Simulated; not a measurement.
# S4Cl4Zn6, r2SCAN: a self-consistent calculation at fixed positions

Program: an electronic-structure code (development build), plane waves with its own PAW datasets. The cell is a known structure type with other elements put in, at an estimated volume, with no exact symmetry. It was generated, and needn't be a real material.

## Input

Lengths are in Å, energies in eV and positions fractional. Keys for the starting density, mixing and convergence are left out.

```yaml
crystal:
  lattice:
    - [-4.14080395, 4.13582318, 4.15294923]
    - [4.10379049, -4.12002283, 4.10013443]
    - [4.16676499, 4.14598288, -4.13714888]
  atoms:
    - { symbol: S, position: [0.562619, 0.567398, 0.580821] }
    - { symbol: S, position: [0.487533, 0.987461, 0.955851] }
    - { symbol: S, position: [0.947372, 0.492644, 0.00642] }
    - { symbol: S, position: [0.992115, 0.948643, 0.500094] }
    - { symbol: Cl, position: [0.030976, 0.036439, 0.038931] }
    - { symbol: Cl, position: [0.493894, 0.992316, 0.481929] }
    - { symbol: Cl, position: [0.461093, 0.501136, 0.0004] }
    - { symbol: Cl, position: [0.007121, 0.479052, 0.510814] }
    - { symbol: Zn, position: [0.241538, 0.547105, 0.30162] }
    - { symbol: Zn, position: [0.736203, 0.923185, 0.185792] }
    - { symbol: Zn, position: [0.303558, 0.246265, 0.557242] }
    - { symbol: Zn, position: [0.198795, 0.756515, 0.952078] }
    - { symbol: Zn, position: [0.563719, 0.292453, 0.262587] }
    - { symbol: Zn, position: [0.962045, 0.229846, 0.7678] }
kpoints:
  mp_grid: { grid: [3, 3, 3], shift: [0.5, 0.0, 0.0] }
magnetization:
  spin_polarized: false
scf:
  occupations: { method: fermi_dirac }
  lower_state_search: "off"
hamiltonian:
  pseudopotentials: { kind: paw }
  xc: r2scan
basis:
  ecutwfc: 500
```

## Result

- Free energy: -27924.0761 eV per cell, -1994.5769 eV per atom (its zero depends on the PAW datasets)
- Energy extrapolated to zero smearing: -27924.0761 eV per cell
- Valence electrons: 124
- k-points at the start of the run: 14
- Spin: not polarised

Electrons near each atom are the smooth valence density's integral over a sphere (radii in Å: S 1.32, Cl 1.28, Zn 1.40). The spheres may overlap, only waves up to 11 Å⁻¹ are summed, and the values aren't ionic charges.

| Atom | Electrons |
|---|---|
| S 1 | 5.28 |
| S 2 | 5.47 |
| S 3 | 5.46 |
| S 4 | 5.35 |
| Cl 5 | 6.22 |
| Cl 6 | 6.23 |
| Cl 7 | 6.24 |
| Cl 8 | 6.23 |
| Zn 9 | 11.16 |
| Zn 10 | 11.24 |
| Zn 11 | 11.17 |
| Zn 12 | 11.28 |
| Zn 13 | 11.08 |
| Zn 14 | 11.26 |

Long-wave Fourier components of the smooth valence density, as its integral over the cell times exp(-iG·r), in electrons:

| h k l | d, Å | Re | Im |
|---|---|---|---|
| 0 0 1 | 5.870 | 1.57 | -11.2 |
| 1 0 -1 | 5.868 | -0.02 | -11.5 |
| 1 0 0 | 5.857 | 0.21 | -13.2 |
| 0 1 -1 | 5.835 | -0.79 | 14.5 |
| 1 -1 0 | 5.834 | -2.17 | 12.5 |
| 0 1 0 | 5.816 | -1.43 | -10.8 |
| 1 -1 1 | 4.141 | -10.5 | 3.13 |
| 1 -1 -1 | 4.135 | -10.2 | 2.24 |
| 1 1 -1 | 4.126 | -12.1 | -1.67 |
| 1 0 -2 | 3.391 | -9.35 | -20.5 |
| 0 1 -2 | 3.386 | 9.12 | 20.3 |
| 1 0 1 | 3.385 | 11.7 | 18.4 |
| 2 0 -1 | 3.383 | 11.4 | -19.4 |
| 1 1 -2 | 3.382 | -7.29 | -21.0 |

This state isn't known to be the ground state.
